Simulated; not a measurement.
# C2Zn4O8, PBEsol: a self-consistent calculation at fixed positions

Program: an electronic-structure code (development build), plane waves with its own PAW datasets. The cell is a known structure type with other elements put in, at an estimated volume. It was generated, and needn't be a real material.

## Input

Lengths are in Å, energies in eV and positions fractional. Keys for the starting density, mixing and convergence are left out.

```yaml
crystal:
  lattice:
    - [0.0, 4.081518, 4.081518]
    - [4.081518, 0.0, 4.081518]
    - [4.081518, 4.081518, 0.0]
  atoms:
    - { symbol: C, position: [0.125, 0.125, 0.125] }
    - { symbol: C, position: [0.875, 0.875, 0.875] }
    - { symbol: Zn, position: [0.5, 0.5, 0.5] }
    - { symbol: Zn, position: [0.0, 0.5, 0.5] }
    - { symbol: Zn, position: [0.5, 0.5, 0.0] }
    - { symbol: Zn, position: [0.5, 0.0, 0.5] }
    - { symbol: O, position: [0.2466, 0.2466, 0.2466] }
    - { symbol: O, position: [0.2398, 0.7534, 0.7534] }
    - { symbol: O, position: [0.2466, 0.2466, 0.7602] }
    - { symbol: O, position: [0.7534, 0.2398, 0.7534] }
    - { symbol: O, position: [0.7602, 0.2466, 0.2466] }
    - { symbol: O, position: [0.7534, 0.7534, 0.7534] }
    - { symbol: O, position: [0.2466, 0.7602, 0.2466] }
    - { symbol: O, position: [0.7534, 0.7534, 0.2398] }
kpoints:
  mp_grid: { grid: [4, 4, 4], shift: [0.0, 0.0, 0.0] }
magnetization:
  spin_polarized: false
scf:
  occupations: { method: cold, width: 0.0104 }
  lower_state_search: "off"
hamiltonian:
  pseudopotentials: { kind: paw }
  xc: pbesol
basis:
  ecutwfc: 420
```

## Result

- Free energy: -18091.0178 eV per cell, -1292.2156 eV per atom (its zero depends on the PAW datasets)
- Energy extrapolated to zero smearing: -18091.0178 eV per cell
- Valence electrons: 104
- k-points at the start of the run: 8
- Spin: not polarised

Electrons near each atom are the smooth valence density's integral over a sphere (radii in Å: C 1.06, Zn 1.40, O 0.95). The spheres may overlap, only waves up to 11 Å⁻¹ are summed, and the values aren't ionic charges.

| Atom | Electrons |
|---|---|
| C 1 | 3.30 |
| C 2 | 3.30 |
| Zn 3 | 11.81 |
| Zn 4 | 11.81 |
| Zn 5 | 11.81 |
| Zn 6 | 11.81 |
| O 7 | 5.59 |
| O 8 | 5.59 |
| O 9 | 5.59 |
| O 10 | 5.59 |
| O 11 | 5.59 |
| O 12 | 5.59 |
| O 13 | 5.59 |
| O 14 | 5.59 |

Long-wave Fourier components of the smooth valence density, as its integral over the cell times exp(-iG·r), in electrons:

| h k l | d, Å | Re | Im |
|---|---|---|---|
| 0 0 1 | 4.713 | -14.6 | 0.00 |
| 0 1 0 | 4.713 | -14.6 | 0.00 |
| 1 0 0 | 4.713 | -14.6 | 0.00 |
| 1 1 1 | 4.713 | 14.6 | 0.00 |
| 0 1 -1 | 2.886 | 3.40 | 0.00 |
| 1 0 -1 | 2.886 | 3.40 | 0.00 |
| 1 1 2 | 2.886 | -3.40 | 0.00 |
| 1 2 1 | 2.886 | -3.40 | 0.00 |
| 1 -1 0 | 2.886 | 3.40 | 0.00 |
| 2 1 1 | 2.886 | -3.40 | 0.00 |
| 0 1 2 | 2.461 | -17.4 | 0.00 |
| 0 2 1 | 2.461 | -17.4 | 0.00 |
| 1 0 2 | 2.461 | -17.4 | 0.00 |
| 1 1 -1 | 2.461 | 17.4 | 0.00 |

This state isn't known to be the ground state.
